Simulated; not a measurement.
# Rb2O6C6Br8Sr4, r2SCAN: a self-consistent calculation at fixed positions

Program: an electronic-structure code (development build), plane waves with its own PAW datasets. The cell is a stack of two films. It was generated, and needn't be a real material.

## Input

Lengths are in Å, energies in eV and positions fractional. Keys for the starting density, mixing and convergence are left out.

```yaml
crystal:
  lattice:
    - [4.105238, 0.040484, -8.4e-05]
    - [0.306683, -7.358651, -0.008783]
    - [-0.000428, 0.025147, 20.624478]
  atoms:
    - { symbol: Rb, position: [0.643256, 0.705698, 0.048736] }
    - { symbol: Rb, position: [0.917139, 0.588837, 0.266787] }
    - { symbol: O, position: [0.350634, 0.935977, 0.262174] }
    - { symbol: O, position: [0.247725, 0.335036, 0.05716] }
    - { symbol: O, position: [0.559548, 0.276007, 0.257761] }
    - { symbol: O, position: [0.043276, 0.809906, 0.15679] }
    - { symbol: O, position: [0.986786, 0.002104, 0.050455] }
    - { symbol: O, position: [0.52982, 0.461141, 0.158828] }
    - { symbol: C, position: [0.305906, 0.0215, 0.212782] }
    - { symbol: C, position: [0.265167, 0.246043, 0.098756] }
    - { symbol: C, position: [0.414152, 0.211788, 0.210805] }
    - { symbol: C, position: [0.147152, 0.970318, 0.164896] }
    - { symbol: C, position: [0.128924, 0.072632, 0.1066] }
    - { symbol: C, position: [0.382192, 0.304245, 0.160282] }
    - { symbol: Br, position: [0.708708, 0.982692, 0.543025] }
    - { symbol: Br, position: [0.740021, 0.992379, 0.883336] }
    - { symbol: Br, position: [0.716488, 0.323718, 0.358125] }
    - { symbol: Br, position: [0.728083, 0.326138, 0.700627] }
    - { symbol: Br, position: [0.1905, 0.814726, 0.372675] }
    - { symbol: Br, position: [0.193724, 0.833291, 0.718739] }
    - { symbol: Br, position: [0.228496, 0.489367, 0.524706] }
    - { symbol: Br, position: [0.258243, 0.497366, 0.869345] }
    - { symbol: Sr, position: [0.77333, 0.644074, 0.458633] }
    - { symbol: Sr, position: [0.748411, 0.672428, 0.789472] }
    - { symbol: Sr, position: [0.205909, 0.154594, 0.623078] }
    - { symbol: Sr, position: [0.222034, 0.150647, 0.962428] }
kpoints:
  mp_grid: { grid: [5, 3, 1], shift: [0.0, 0.0, 0.0] }
magnetization:
  spin_polarized: false
scf:
  occupations: { method: cold, width: 0.0795 }
  lower_state_search: "off"
hamiltonian:
  pseudopotentials: { kind: paw }
  xc: r2scan
basis:
  ecutwfc: 500
```

## Result

- Free energy: -48056.5388 eV per cell, -1848.3284 eV per atom (its zero depends on the PAW datasets)
- Energy extrapolated to zero smearing: -48056.5388 eV per cell
- Valence electrons: 174
- k-points at the start of the run: 8
- Spin: not polarised

Electrons near each atom are the smooth valence density's integral over a sphere (radii in Å: Rb 1.40, O 0.95, C 1.06, Br 1.40, Sr 1.40). The spheres may overlap, only waves up to 11 Å⁻¹ are summed, and the values aren't ionic charges.

| Atom | Electrons |
|---|---|
| Rb 1 | 7.46 |
| Rb 2 | 7.53 |
| O 3 | 5.96 |
| O 4 | 6.33 |
| O 5 | 5.97 |
| O 6 | 5.91 |
| O 7 | 5.83 |
| O 8 | 5.84 |
| C 9 | 5.76 |
| C 10 | 6.21 |
| C 11 | 5.65 |
| C 12 | 5.57 |
| C 13 | 4.87 |
| C 14 | 5.43 |
| Br 15 | 6.17 |
| Br 16 | 6.20 |
| Br 17 | 6.06 |
| Br 18 | 6.19 |
| Br 19 | 6.17 |
| Br 20 | 6.23 |
| Br 21 | 6.25 |
| Br 22 | 6.17 |
| Sr 23 | 8.16 |
| Sr 24 | 8.10 |
| Sr 25 | 8.05 |
| Sr 26 | 8.12 |

Long-wave Fourier components of the smooth valence density, as its integral over the cell times exp(-iG·r), in electrons:

| h k l | d, Å | Re | Im |
|---|---|---|---|
| 0 0 1 | 20.624 | 15.9 | -25.0 |
| 0 0 2 | 10.312 | -9.34 | -18.9 |
| 0 1 0 | 7.361 | 5.57 | -4.08 |
| 0 1 -1 | 6.938 | 14.3 | -7.93 |
| 0 1 1 | 6.928 | 5.83 | -8.90 |
| 0 0 3 | 6.875 | -9.90 | -1.45 |
| 0 1 -2 | 5.998 | 19.6 | 9.17 |
| 0 1 2 | 5.985 | -12.5 | -14.7 |
| 0 0 4 | 5.156 | 4.26 | -2.70 |
| 0 1 -3 | 5.030 | -7.62 | -24.8 |
| 0 1 3 | 5.018 | 27.4 | -2.43 |
| 0 1 -4 | 4.228 | -10.1 | 6.93 |
| 0 1 4 | 4.218 | 0.40 | 13.4 |
| 0 0 5 | 4.125 | -5.91 | -7.35 |

This state isn't known to be the ground state.
